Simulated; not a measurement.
# Fe2Se6O6, PBE: a self-consistent calculation at fixed positions

Program: an electronic-structure code (development build), plane waves with its own PAW datasets. The cell is a known structure type with other elements put in, then strained and with its atoms displaced. It was generated, and needn't be a real material.

## Input

Lengths are in Å, energies in eV and positions fractional. Keys for the starting density, mixing and convergence are left out.

```yaml
crystal:
  lattice:
    - [3.381138, 5.328449, 0.041529]
    - [3.310974, -5.283447, -0.050506]
    - [1.309933, -0.043915, -5.919915]
  atoms:
    - { symbol: Fe, position: [0.187121, 0.178117, 0.854155] }
    - { symbol: Fe, position: [0.845926, 0.826302, 0.160452] }
    - { symbol: Se, position: [0.371796, 0.340211, 0.37357] }
    - { symbol: Se, position: [0.623755, 0.608802, 0.648866] }
    - { symbol: Se, position: [0.222055, 0.830365, 0.493536] }
    - { symbol: Se, position: [0.787794, 0.195926, 0.485452] }
    - { symbol: O, position: [0.432272, 0.153311, 0.72415] }
    - { symbol: O, position: [0.839021, 0.564028, 0.236899] }
    - { symbol: O, position: [0.561918, 0.844842, 0.304429] }
    - { symbol: O, position: [0.161323, 0.426083, 0.755767] }
    - { symbol: Se, position: [0.266537, 0.743352, 0.98307] }
    - { symbol: Se, position: [0.742747, 0.234214, 0.008523] }
    - { symbol: O, position: [0.896357, 0.911773, 0.829918] }
    - { symbol: O, position: [0.102644, 0.076279, 0.143235] }
kpoints:
  mp_grid: { grid: [3, 3, 3], shift: [0.5, 0.0, 0.0] }
magnetization:
  spin_polarized: false
scf:
  occupations: { method: fermi_dirac }
  lower_state_search: "off"
hamiltonian:
  pseudopotentials: { kind: paw }
  xc: pbe
basis:
  ecutwfc: 420
```

## Result

- Free energy: -45160.4901 eV per cell, -3225.7493 eV per atom (its zero depends on the PAW datasets)
- Energy extrapolated to zero smearing: -45160.2684 eV per cell
- Valence electrons: 164
- k-points at the start of the run: 14
- Spin: not polarised

Electrons near each atom are the smooth valence density's integral over a sphere (radii in Å: Fe 1.40, Se 1.40, O 0.95). The spheres may overlap, only waves up to 11 Å⁻¹ are summed, and the values aren't ionic charges.

| Atom | Electrons |
|---|---|
| Fe 1 | 17.77 |
| Fe 2 | 17.54 |
| Se 3 | 14.64 |
| Se 4 | 14.62 |
| Se 5 | 14.57 |
| Se 6 | 14.54 |
| O 7 | 5.55 |
| O 8 | 5.62 |
| O 9 | 5.44 |
| O 10 | 5.58 |
| Se 11 | 14.57 |
| Se 12 | 14.57 |
| O 13 | 5.52 |
| O 14 | 5.76 |

Long-wave Fourier components of the smooth valence density, as its integral over the cell times exp(-iG·r), in electrons:

| h k l | d, Å | Re | Im |
|---|---|---|---|
| 0 0 1 | 5.918 | 2.05 | 0.22 |
| 1 0 0 | 5.604 | 2.03 | -1.93 |
| 0 1 0 | 5.521 | 12.4 | -3.90 |
| 1 -1 0 | 5.305 | 12.7 | -5.27 |
| 0 1 1 | 4.492 | 21.5 | -2.05 |
| 1 0 1 | 4.486 | 34.3 | -4.29 |
| 1 -1 -1 | 3.985 | 2.85 | 1.03 |
| 1 -1 1 | 3.916 | -3.04 | 5.55 |
| 1 0 -1 | 3.751 | 3.37 | 2.71 |
| 0 1 -1 | 3.696 | 0.07 | 5.35 |
| 1 1 0 | 3.266 | 17.9 | -0.50 |
| 1 1 1 | 3.165 | 13.4 | 2.38 |
| 2 -1 0 | 3.132 | -6.90 | -1.30 |
| 1 -2 0 | 3.088 | -10.2 | 0.43 |

This state isn't known to be the ground state.
